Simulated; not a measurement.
# SbK6, a composed functional: a self-consistent calculation at fixed positions

Program: an electronic-structure code (development build), plane waves with its own PAW datasets. The cell is a crystal's, with a point defect. It was generated, and needn't be a real material.

## Input

Lengths are in Å, energies in eV and positions fractional. Keys for the starting density, mixing and convergence are left out.

```yaml
crystal:
  lattice:
    - [2.922293, 5.091741, 0.001344]
    - [-2.883945, 5.069601, 0.020774]
    - [-0.034484, 0.022664, 10.47336]
  atoms:
    - { symbol: Sb, position: [0.315789, 0.338021, 0.275898] }
    - { symbol: K, position: [0.985817, 0.978814, 0.256851] }
    - { symbol: K, position: [0.98321, 0.002007, 0.740867] }
    - { symbol: K, position: [0.304334, 0.356591, 0.564541] }
    - { symbol: K, position: [0.638636, 0.679104, 0.077045] }
    - { symbol: K, position: [0.339499, 0.31511, 0.896691] }
    - { symbol: K, position: [0.616822, 0.692731, 0.42443] }
kpoints:
  mp_grid: { grid: [4, 4, 2], shift: [0.0, 0.5, 0.5] }
magnetization:
  spin_polarized: false
scf:
  occupations: { method: gaussian, width: 0.1986 }
  lower_state_search: "off"
hamiltonian:
  pseudopotentials: { kind: paw }
  xc: { exchange: r2scan, correlation: pbe }
basis:
  ecutwfc: 500
```

## Result

- Free energy: -15754.6302 eV per cell, -2250.6615 eV per atom (its zero depends on the PAW datasets)
- Energy extrapolated to zero smearing: -15754.5973 eV per cell
- Valence electrons: 69
- k-points at the start of the run: 16
- Spin: not polarised

Electrons near each atom are the smooth valence density's integral over a sphere (radii in Å: Sb 1.40, K 1.40). The spheres may overlap, only waves up to 11 Å⁻¹ are summed, and the values aren't ionic charges.

| Atom | Electrons |
|---|---|
| Sb 1 | 13.15 |
| K 2 | 7.88 |
| K 3 | 7.84 |
| K 4 | 7.89 |
| K 5 | 7.82 |
| K 6 | 7.83 |
| K 7 | 7.85 |

Long-wave Fourier components of the smooth valence density, as its integral over the cell times exp(-iG·r), in electrons:

| h k l | d, Å | Re | Im |
|---|---|---|---|
| 0 0 1 | 10.473 | -4.25 | -13.6 |
| 0 0 2 | 5.237 | -11.4 | 5.51 |
| 1 1 0 | 5.080 | -6.45 | 11.1 |
| 1 0 0 | 5.058 | -6.89 | -12.4 |
| 0 1 0 | 5.025 | -5.26 | -8.62 |
| 1 1 1 | 4.579 | 0.05 | 3.14 |
| 1 1 -1 | 4.563 | 0.90 | -7.79 |
| 1 0 -1 | 4.561 | 0.81 | -2.33 |
| 1 0 1 | 4.548 | -0.80 | 9.30 |
| 0 1 1 | 4.544 | 3.68 | 6.62 |
| 0 1 -1 | 4.516 | -0.49 | -3.98 |
| 1 1 2 | 3.654 | -15.3 | -13.9 |
| 1 0 -2 | 3.644 | -18.7 | 10.9 |
| 0 1 2 | 3.640 | -7.63 | 7.97 |

This state isn't known to be the ground state.
